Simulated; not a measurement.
# Mg2Ge2O6, r2SCAN: a self-consistent calculation at fixed positions

Program: an electronic-structure code (development build), plane waves with its own PAW datasets. The cell is strained, with displaced atoms. It was generated, and needn't be a real material.

## Input

Lengths are in Å, energies in eV and positions fractional. Keys for the starting density, mixing and convergence are left out.

```yaml
crystal:
  lattice:
    - [2.627342, 4.567133, 0.00701]
    - [-2.266347, 4.358712, -0.019508]
    - [-2.362075, 1.376732, 4.659116]
  atoms:
    - { symbol: Mg, position: [0.365974, 0.269189, 0.090392] }
    - { symbol: Mg, position: [0.633051, 0.753714, 0.901981] }
    - { symbol: Ge, position: [0.12658, 0.731137, 0.463868] }
    - { symbol: Ge, position: [0.869632, 0.324571, 0.550041] }
    - { symbol: O, position: [0.56904, 0.219225, 0.732496] }
    - { symbol: O, position: [0.189738, 0.847775, 0.731197] }
    - { symbol: O, position: [0.941163, 0.450597, 0.722373] }
    - { symbol: O, position: [0.47016, 0.805312, 0.234707] }
    - { symbol: O, position: [0.808882, 0.144569, 0.276841] }
    - { symbol: O, position: [0.025986, 0.550934, 0.255945] }
kpoints:
  mp_grid: { grid: [4, 5, 4], shift: [0.0, 0.0, 0.0] }
magnetization:
  spin_polarized: false
scf:
  occupations: { method: fermi_dirac }
  lower_state_search: "off"
hamiltonian:
  pseudopotentials: { kind: paw }
  xc: r2scan
basis:
  ecutwfc: 500
```

## Result

- Free energy: -15872.7971 eV per cell, -1587.2797 eV per atom (its zero depends on the PAW datasets)
- Energy extrapolated to zero smearing: -15872.7971 eV per cell
- Valence electrons: 84
- k-points at the start of the run: 42
- Spin: not polarised

Electrons near each atom are the smooth valence density's integral over a sphere (radii in Å: Mg 1.40, Ge 1.40, O 0.95). The spheres may overlap, only waves up to 11 Å⁻¹ are summed, and the values aren't ionic charges.

| Atom | Electrons |
|---|---|
| Mg 1 | 9.69 |
| Mg 2 | 9.58 |
| Ge 3 | 14.61 |
| Ge 4 | 15.72 |
| O 5 | 5.76 |
| O 6 | 5.89 |
| O 7 | 6.18 |
| O 8 | 5.79 |
| O 9 | 5.97 |
| O 10 | 5.80 |

Long-wave Fourier components of the smooth valence density, as the integral over the cell of the density times exp(-iG·r), in electrons:

| h k l | d, Å | Re | Im |
|---|---|---|---|
| 0 0 1 | 4.674 | -11.0 | 1.13 |
| 1 1 0 | 4.247 | 1.10 | -1.65 |
| 1 0 0 | 4.241 | 8.51 | 2.50 |
| 0 1 1 | 3.957 | 7.08 | -1.51 |
| 1 1 1 | 3.752 | -10.6 | 3.24 |
| 1 0 -1 | 3.736 | -17.2 | -1.48 |
| 0 1 0 | 3.580 | -7.40 | 1.05 |
| 1 0 1 | 2.762 | -27.1 | -0.46 |
| 1 1 -1 | 2.759 | -25.2 | -0.10 |
| 0 1 2 | 2.661 | -23.3 | 4.46 |
| 2 1 0 | 2.634 | 23.1 | -3.66 |
| 1 2 1 | 2.447 | 14.2 | -8.71 |
| 1 -1 -1 | 2.441 | 17.7 | 5.47 |
| 1 1 2 | 2.369 | 1.86 | 1.49 |

This state isn't known to be the ground state.
